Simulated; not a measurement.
# Se6Lu4, PBE: a self-consistent calculation at fixed positions

Program: an electronic-structure code (development build), plane waves with its own PAW datasets. The cell is a known structure type with other elements put in, at an estimated volume. It was generated, and needn't be a real material.

## Input

Lengths are in Å, energies in eV and positions fractional. Keys for the starting density, mixing and convergence are left out.

```yaml
crystal:
  lattice:
    - [3.266743, -2.230924, -5.77053]
    - [-3.266743, 6.186764, 0.0]
    - [4.225076, 2.230924, 5.77053]
  atoms:
    - { symbol: Se, position: [0.5, 0.95, 0.75] }
    - { symbol: Se, position: [0.8, 0.55, 0.75] }
    - { symbol: Se, position: [0.2, 0.25, 0.75] }
    - { symbol: Se, position: [0.5, 0.05, 0.25] }
    - { symbol: Se, position: [0.2, 0.45, 0.25] }
    - { symbol: Se, position: [0.8, 0.75, 0.25] }
    - { symbol: Lu, position: [0.7, 0.35, 0.05] }
    - { symbol: Lu, position: [0.3, 0.15, 0.45] }
    - { symbol: Lu, position: [0.3, 0.65, 0.95] }
    - { symbol: Lu, position: [0.7, 0.85, 0.55] }
kpoints:
  mp_grid: { grid: [4, 3, 3], shift: [0.0, 0.5, 0.5] }
magnetization:
  spin_polarized: false
scf:
  occupations: { method: fermi_dirac }
  lower_state_search: "off"
hamiltonian:
  pseudopotentials: { kind: paw }
  xc: pbe
basis:
  ecutwfc: 420
```

## Result

- Free energy: -91761.7734 eV per cell, -9176.1773 eV per atom (its zero depends on the PAW datasets)
- Energy extrapolated to zero smearing: -91761.7734 eV per cell
- Valence electrons: 196
- k-points at the start of the run: 19
- Spin: not polarised

Electrons near each atom are the smooth valence density's integral over a sphere (radii in Å: Se 1.40, Lu 1.40). The spheres may overlap, only waves up to 11 Å⁻¹ are summed, and the values aren't ionic charges.

| Atom | Electrons |
|---|---|
| Se 1 | 15.18 |
| Se 2 | 15.18 |
| Se 3 | 15.18 |
| Se 4 | 15.18 |
| Se 5 | 15.18 |
| Se 6 | 15.18 |
| Lu 7 | 22.82 |
| Lu 8 | 22.82 |
| Lu 9 | 22.82 |
| Lu 10 | 22.82 |

Long-wave Fourier components of the smooth valence density, as the integral over the cell of the density times exp(-iG·r), in electrons:

| h k l | d, Å | Re | Im |
|---|---|---|---|
| 1 -1 -1 | 5.103 | -36.9 | 0.00 |
| 0 1 -1 | 5.103 | -36.9 | 0.00 |
| 1 0 0 | 5.103 | -36.9 | 0.00 |
| 0 1 1 | 3.729 | -52.2 | 0.00 |
| 1 0 -2 | 3.729 | -52.2 | 0.00 |
| 1 -1 1 | 3.729 | -52.2 | 0.00 |
| 1 -2 0 | 3.498 | 40.0 | 0.00 |
| 1 1 -1 | 3.498 | 40.0 | 0.00 |
| 2 -1 -1 | 3.498 | 40.0 | 0.00 |
| 0 0 2 | 3.155 | -10.6 | 0.00 |
| 1 1 0 | 3.059 | -55.2 | 0.00 |
| 1 1 -2 | 3.059 | 55.2 | 0.00 |
| 1 -2 1 | 3.059 | -55.2 | 0.00 |
| 1 -2 -1 | 3.059 | 55.2 | 0.00 |

This state isn't known to be the ground state.
